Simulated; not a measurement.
# Sc3SiB, a composed functional: a self-consistent calculation at fixed positions

Program: an electronic-structure code (development build), plane waves with its own PAW datasets. The cell is a known structure type with other elements put in, then strained and with its atoms displaced. It was generated, and needn't be a real material.

## Input

Lengths are in Å, energies in eV and positions fractional. Keys for the starting density, mixing and convergence are left out.

```yaml
crystal:
  lattice:
    - [4.38155, 0.092749, -0.041058]
    - [0.092749, 4.470176, 0.006829]
    - [-0.041058, 0.006829, 4.431733]
  atoms:
    - { symbol: Sc, position: [0.999654, 0.551665, 0.518599] }
    - { symbol: Sc, position: [0.522583, 0.996189, 0.493973] }
    - { symbol: Sc, position: [0.50989, 0.542977, 0.002817] }
    - { symbol: Si, position: [0.066756, 0.94228, 0.011786] }
    - { symbol: B, position: [0.547325, 0.469287, 0.474173] }
kpoints:
  mp_grid: { grid: [4, 4, 4], shift: [0.0, 0.0, 0.0] }
magnetization:
  spin_polarized: false
scf:
  occupations: { method: fermi_dirac }
  lower_state_search: "off"
hamiltonian:
  pseudopotentials: { kind: paw }
  xc: { exchange: r2scan, correlation: pbe }
basis:
  ecutwfc: 500
```

## Result

- Free energy: -7218.8473 eV per cell, -1443.7695 eV per atom (its zero depends on the PAW datasets)
- Energy extrapolated to zero smearing: -7218.8334 eV per cell
- Valence electrons: 40
- k-points at the start of the run: 36
- Spin: not polarised

Electrons near each atom are the smooth valence density's integral over a sphere (radii in Å: Sc 1.40, Si 1.40, B 1.15). The spheres may overlap, only waves up to 11 Å⁻¹ are summed, and the values aren't ionic charges.

| Atom | Electrons |
|---|---|
| Sc 1 | 9.84 |
| Sc 2 | 9.75 |
| Sc 3 | 9.81 |
| Si 4 | 3.31 |
| B 5 | 3.28 |

Long-wave Fourier components of the smooth valence density, as its integral over the cell times exp(-iG·r), in electrons:

| h k l | d, Å | Re | Im |
|---|---|---|---|
| 0 1 0 | 4.467 | -7.71 | 5.48 |
| 0 0 1 | 4.431 | -8.18 | -0.10 |
| 1 0 0 | 4.378 | -8.23 | 1.44 |
| 1 1 0 | 3.195 | -3.42 | 0.42 |
| 0 1 1 | 3.152 | -4.00 | -0.32 |
| 1 0 -1 | 3.144 | -3.81 | -2.94 |
| 0 1 -1 | 3.140 | -3.53 | 0.99 |
| 1 0 1 | 3.086 | -3.67 | -0.25 |
| 1 -1 0 | 3.063 | -3.84 | -1.36 |
| 1 1 -1 | 2.605 | 15.7 | -3.37 |
| 1 1 1 | 2.578 | 15.0 | -4.75 |
| 1 -1 -1 | 2.538 | 14.9 | 2.80 |
| 1 -1 1 | 2.502 | 15.0 | 1.39 |
| 0 2 0 | 2.234 | 13.1 | -4.65 |

This state isn't known to be the ground state.
